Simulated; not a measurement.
# Ni3Nb, revPBE with spin-orbit coupling: a self-consistent calculation at fixed positions

Program: an electronic-structure code (development build), plane waves with its own PAW datasets. The cell is a known structure type with other elements put in, at an estimated volume. It was generated, and needn't be a real material.

## Input

Lengths are in Å, energies in eV and positions fractional. Keys for the starting density, mixing and convergence are left out.

```yaml
crystal:
  lattice:
    - [0.0, 3.38889473, 0.0]
    - [3.38889473, 0.0, 0.0]
    - [1.69444736, 1.69444736, -3.88874126]
  atoms:
    - { symbol: Ni, position: [0.5, 0.5, 0.0], spin: 2, spin_axis: [0.37096, 0.37096, -0.85134] }
    - { symbol: Ni, position: [0.75, 0.25, 0.5], spin: 2, spin_axis: [0.37096, 0.37096, -0.85134] }
    - { symbol: Ni, position: [0.25, 0.75, 0.5], spin: 2, spin_axis: [0.37096, 0.37096, -0.85134] }
    - { symbol: Nb, position: [0.0, 0.0, 0.0], spin: 1, spin_axis: [0.37096, 0.37096, -0.85134] }
kpoints:
  mp_grid: { grid: [6, 6, 5], shift: [0.5, 0.5, 0.0] }
magnetization:
  noncollinear: true
  spin_orbit: true
scf:
  occupations: { method: fermi_dirac }
hamiltonian:
  pseudopotentials: { kind: paw_fr }
  xc: revpbe
basis:
  ecutwfc: 420
```

## Result

- Free energy: -22089.4473 eV per cell, -5522.3618 eV per atom (its zero depends on the PAW datasets)
- Energy extrapolated to zero smearing: -22089.4189 eV per cell
- Valence electrons: 67
- k-points at the start of the run: 54
- Spin: spinor wavefunctions, with every site's spin moment under 0.01 μB

Electrons near each atom are the smooth valence density's integral over a sphere (radii in Å: Ni 1.38, Nb 1.40). The spheres may overlap, only waves up to 11 Å⁻¹ are summed, and the values aren't ionic charges.

| Atom | Electrons |
|---|---|
| Ni 1 | 18.48 |
| Ni 2 | 18.26 |
| Ni 3 | 18.26 |
| Nb 4 | 11.94 |

Long-wave Fourier components of the smooth valence density, as the integral over the cell of the density times exp(-iG·r), in electrons:

| h k l | d, Å | Re | Im |
|---|---|---|---|
| 0 0 1 | 3.889 | -6.51 | 0.00 |
| 0 1 0 | 3.107 | -6.79 | 0.00 |
| 1 0 0 | 3.107 | -6.79 | 0.00 |
| 0 1 1 | 3.107 | -6.79 | 0.00 |
| 1 0 1 | 3.107 | -6.79 | 0.00 |
| 1 1 1 | 2.396 | -6.94 | 0.00 |
| 1 -1 0 | 2.396 | -6.94 | 0.00 |
| 0 1 -1 | 2.059 | -6.79 | 0.00 |
| 1 0 -1 | 2.059 | -6.79 | 0.00 |
| 0 1 2 | 2.059 | -6.79 | 0.00 |
| 1 0 2 | 2.059 | -6.79 | 0.00 |
| 1 1 0 | 2.040 | 35.7 | 0.00 |
| 1 -1 1 | 2.040 | 35.7 | 0.00 |
| 1 -1 -1 | 2.040 | 35.7 | 0.00 |

This state isn't known to be the ground state.
